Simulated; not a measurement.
# I6Ti2, PBE +U: a self-consistent calculation at fixed positions

Program: an electronic-structure code (development build), plane waves with its own PAW datasets. The cell is a slab in vacuum. It was generated, and needn't be a real material.

## Input

Lengths are in Å, energies in eV and positions fractional. Keys for the starting density, mixing and convergence are left out.

```yaml
crystal:
  lattice:
    - [6.855886, 0.0, 0.0]
    - [0.1599, -12.548954, 0.0]
    - [0.0, 0.0, 19.55480439]
  symmetry: { detect: false, time_reversal: true }
  atoms:
    - { symbol: I, position: [0.257167, 0.607187, 0.54982668] }
    - { symbol: I, position: [0.734965, 0.253571, 0.43467579] }
    - { symbol: I, position: [0.252864, 0.916448, 0.55316995] }
    - { symbol: I, position: [0.752616, 0.923582, 0.4428942] }
    - { symbol: I, position: [0.26607, 0.248199, 0.56532421] }
    - { symbol: I, position: [0.729454, 0.591648, 0.43745777] }
    - { symbol: Ti, position: [0.978519, 0.736753, 0.49707675], spin: 1.0 }
    - { symbol: Ti, position: [0.498074, 0.758885, 0.48997174], spin: 1.0 }
kpoints:
  mp_grid: { grid: [3, 2, 1], shift: [0.5, 0.0, 0.0] }
magnetization:
  spin_polarized: true
scf:
  occupations: { method: fermi_dirac, width: 0.015 }
  lower_state_search: "off"
hamiltonian:
  pseudopotentials: { kind: paw }
  xc: pbe
  hubbard:
    projectors: all-electron-ortho-atomic
    sites: [{ l: d, u_eff: 2.75, site: 6 }, { l: d, u_eff: 2.75, site: 7 }]
efield:
  axis: 3
  dipole_correction: true
basis:
  ecutwfc: 420
```

## Result

- Free energy: -50074.7389 eV per cell, -6259.3424 eV per atom (its zero depends on the PAW datasets)
- Energy extrapolated to zero smearing: -50074.7342 eV per cell
- Valence electrons: 126
- k-points at the start of the run: 4
- Spin: collinear
- Total spin moment of the cell: about 2.0 μB

Electrons near each atom are the smooth valence density's integral over a sphere (radii in Å: I 1.40, Ti 1.40). The spheres may overlap, only waves up to 11 Å⁻¹ are summed, and the values aren't ionic charges. The spin moments are the program's own, from other spheres that don't overlap.

| Atom | Electrons | Spin moment, μB |
|---|---|---|
| I 1 | 15.15 | -0.04 |
| I 2 | 14.92 | -0.71 |
| I 3 | 15.07 | -0.06 |
| I 4 | 15.08 | -0.06 |
| I 5 | 14.92 | -0.74 |
| I 6 | 15.12 | -0.04 |
| Ti 7 | 10.52 | 1.51 |
| Ti 8 | 10.55 | 1.49 |

Long-wave Fourier components of the smooth valence density, as its integral over the cell times exp(-iG·r), in electrons:

| h k l | d, Å | Re | Im |
|---|---|---|---|
| 0 0 1 | 19.555 | -117 | -2.59 |
| 0 1 0 | 12.549 | 1.76 | 24.7 |
| 0 1 1 | 10.561 | -0.55 | -23.9 |
| 0 1 -1 | 10.561 | -2.83 | -26.0 |
| 0 0 2 | 9.777 | 93.2 | 4.36 |
| 0 1 2 | 7.713 | -0.44 | 23.8 |
| 0 1 -2 | 7.713 | 3.43 | 27.2 |
| 1 0 0 | 6.855 | -5.75 | 1.16 |
| 0 0 3 | 6.518 | -60.4 | -4.83 |
| 1 0 1 | 6.469 | 37.7 | 0.15 |
| 1 0 -1 | 6.469 | -27.2 | -1.38 |
| 0 2 0 | 6.274 | -24.9 | -3.08 |
| 1 1 0 | 6.049 | 1.25 | 0.25 |
| 1 -1 0 | 5.984 | 0.12 | -2.35 |

This state isn't known to be the ground state.
